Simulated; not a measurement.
# H6B2ScLa, r2SCAN0: a self-consistent calculation at fixed positions

Program: an electronic-structure code (development build), plane waves with its own PAW datasets. The cell is a crystal's, with a point defect. It was generated, and needn't be a real material.

## Input

Lengths are in Å, energies in eV and positions fractional. Keys for the starting density, mixing and convergence are left out.

```yaml
crystal:
  lattice:
    - [6.188477, 0.201447, 0.167903]
    - [0.161336, 4.995939, -0.003601]
    - [-1.14822, -0.043628, 3.669705]
  atoms:
    - { symbol: H, position: [0.380016, 0.240381, 0.303309] }
    - { symbol: H, position: [0.623843, 0.736147, 0.665324] }
    - { symbol: B, position: [0.265561, 0.262862, 0.005568] }
    - { symbol: B, position: [0.745638, 0.739561, 0.998913] }
    - { symbol: Sc, position: [0.780999, 0.246985, 0.629792] }
    - { symbol: La, position: [0.223989, 0.740864, 0.393052] }
    - { symbol: H, position: [0.167637, 0.01601, 0.826664] }
    - { symbol: H, position: [0.813494, 0.536669, 0.167712] }
    - { symbol: H, position: [0.819499, 0.976312, 0.136997] }
    - { symbol: H, position: [0.172453, 0.492414, 0.848888] }
kpoints:
  mp_grid: { grid: [2, 2, 3], shift: [0, 0, 0] }
magnetization:
  spin_polarized: false
scf:
  occupations: { method: fermi_dirac, width: 0.0708 }
hamiltonian:
  pseudopotentials: { kind: paw }
  xc: r2scan0
basis:
  ecutwfc: 500
```

## Result

The hybrid ran on the mesh above. Its free energy and density were then corrected to a 3×4×5 mesh, by adding the change that an r2SCAN run showed between the two meshes.

- Free energy: -8811.7989 eV per cell, -881.1799 eV per atom (its zero depends on the PAW datasets)
- Valence electrons: 34
- k-points at the start of the run: 8
- Spin: not polarised

Electrons near each atom are the smooth valence density's integral over a sphere (radii in Å: H 0.66, B 1.15, Sc 1.40, La 1.40). The spheres may overlap, only waves up to 11 Å⁻¹ are summed, and the values aren't ionic charges.

| Atom | Electrons |
|---|---|
| H 1 | 0.81 |
| H 2 | 0.73 |
| B 3 | 2.95 |
| B 4 | 3.04 |
| Sc 5 | 9.18 |
| La 6 | 8.16 |
| H 7 | 0.68 |
| H 8 | 0.79 |
| H 9 | 0.71 |
| H 10 | 0.74 |

Long-wave Fourier components of the smooth valence density, as its integral over the cell times exp(-iG·r), in electrons:

| h k l | d, Å | Re | Im |
|---|---|---|---|
| 1 0 0 | 5.948 | 3.11 | 1.03 |
| 0 1 0 | 4.988 | -0.60 | -1.10 |
| 1 1 0 | 3.942 | 7.76 | 0.10 |
| 1 -1 0 | 3.712 | -7.21 | 0.75 |
| 0 0 1 | 3.700 | -4.23 | 1.89 |
| 1 0 -1 | 3.613 | 6.38 | -1.35 |
| 1 1 -1 | 2.985 | -11.8 | -1.83 |
| 0 1 -1 | 2.977 | -5.93 | 0.90 |
| 2 0 0 | 2.974 | -13.5 | 1.20 |
| 0 1 1 | 2.966 | 5.68 | 1.44 |
| 1 -1 -1 | 2.870 | 11.1 | 1.50 |
| 1 0 1 | 2.817 | -5.76 | -0.60 |
| 2 0 -1 | 2.705 | 2.82 | 1.37 |
| 2 1 0 | 2.626 | 4.64 | 2.27 |

This state isn't known to be the ground state.
